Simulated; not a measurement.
# Sr2Pt6Al4, r2SCAN: a self-consistent calculation at fixed positions

Program: an electronic-structure code (development build), plane waves with its own PAW datasets. The cell is strained, with displaced atoms. It was generated, and needn't be a real material.

## Input

Lengths are in Å, energies in eV and positions fractional. Keys for the starting density, mixing and convergence are left out.

```yaml
crystal:
  lattice:
    - [5.559541, -0.045393, -0.009919]
    - [-2.819082, 4.99517, 0.053271]
    - [-0.013641, 0.076717, 7.728426]
  atoms:
    - { symbol: Sr, position: [0.001917, 0.996596, 0.013719] }
    - { symbol: Sr, position: [0.013182, 0.031733, 0.507278] }
    - { symbol: Pt, position: [0.520308, 0.016181, 0.23601] }
    - { symbol: Pt, position: [0.452759, 0.983662, 0.769396] }
    - { symbol: Pt, position: [0.498055, 0.517946, 0.251639] }
    - { symbol: Pt, position: [0.510636, 0.506149, 0.755883] }
    - { symbol: Pt, position: [0.00146, 0.506268, 0.250577] }
    - { symbol: Pt, position: [0.027718, 0.498153, 0.753205] }
    - { symbol: Al, position: [0.665708, 0.324916, 0.021823] }
    - { symbol: Al, position: [0.672986, 0.338754, 0.509171] }
    - { symbol: Al, position: [0.328873, 0.64422, 0.003427] }
    - { symbol: Al, position: [0.338478, 0.665903, 0.494938] }
kpoints:
  mp_grid: { grid: [4, 4, 3], shift: [0.0, 0.5, 0.0] }
magnetization:
  spin_polarized: false
scf:
  occupations: { method: gaussian, width: 0.2851 }
  lower_state_search: "off"
hamiltonian:
  pseudopotentials: { kind: paw }
  xc: r2scan
basis:
  ecutwfc: 500
```

## Result

- Free energy: -84504.5825 eV per cell, -7042.0485 eV per atom (its zero depends on the PAW datasets)
- Energy extrapolated to zero smearing: -84504.5036 eV per cell
- Valence electrons: 140
- k-points at the start of the run: 24
- Spin: not polarised

Electrons near each atom are the smooth valence density's integral over a sphere (radii in Å: Sr 1.40, Pt 1.40, Al 1.40). The spheres may overlap, only waves up to 11 Å⁻¹ are summed, and the values aren't ionic charges.

| Atom | Electrons |
|---|---|
| Sr 1 | 8.10 |
| Sr 2 | 8.08 |
| Pt 3 | 17.25 |
| Pt 4 | 17.16 |
| Pt 5 | 17.28 |
| Pt 6 | 17.20 |
| Pt 7 | 17.29 |
| Pt 8 | 17.26 |
| Al 9 | 2.82 |
| Al 10 | 2.42 |
| Al 11 | 2.84 |
| Al 12 | 2.58 |

Long-wave Fourier components of the smooth valence density, as its integral over the cell times exp(-iG·r), in electrons:

| h k l | d, Å | Re | Im |
|---|---|---|---|
| 0 0 1 | 7.727 | 4.18 | -0.72 |
| 0 1 0 | 4.971 | -19.1 | 1.25 |
| 1 -1 0 | 4.886 | -18.1 | 1.98 |
| 1 0 0 | 4.819 | -17.9 | -4.96 |
| 0 1 1 | 4.219 | 1.34 | 1.01 |
| 1 -1 -1 | 4.153 | -4.72 | -1.61 |
| 0 1 -1 | 4.144 | 3.42 | 1.60 |
| 1 -1 1 | 4.106 | -0.58 | -0.68 |
| 1 0 1 | 4.101 | 3.99 | 0.22 |
| 1 0 -1 | 4.077 | -9.80 | -0.17 |
| 0 0 2 | 3.864 | -62.2 | 0.71 |
| 0 1 2 | 3.080 | 30.0 | -4.81 |
| 1 -1 -2 | 3.049 | 29.2 | 0.73 |
| 1 0 2 | 3.024 | 30.4 | 0.42 |

This state isn't known to be the ground state.
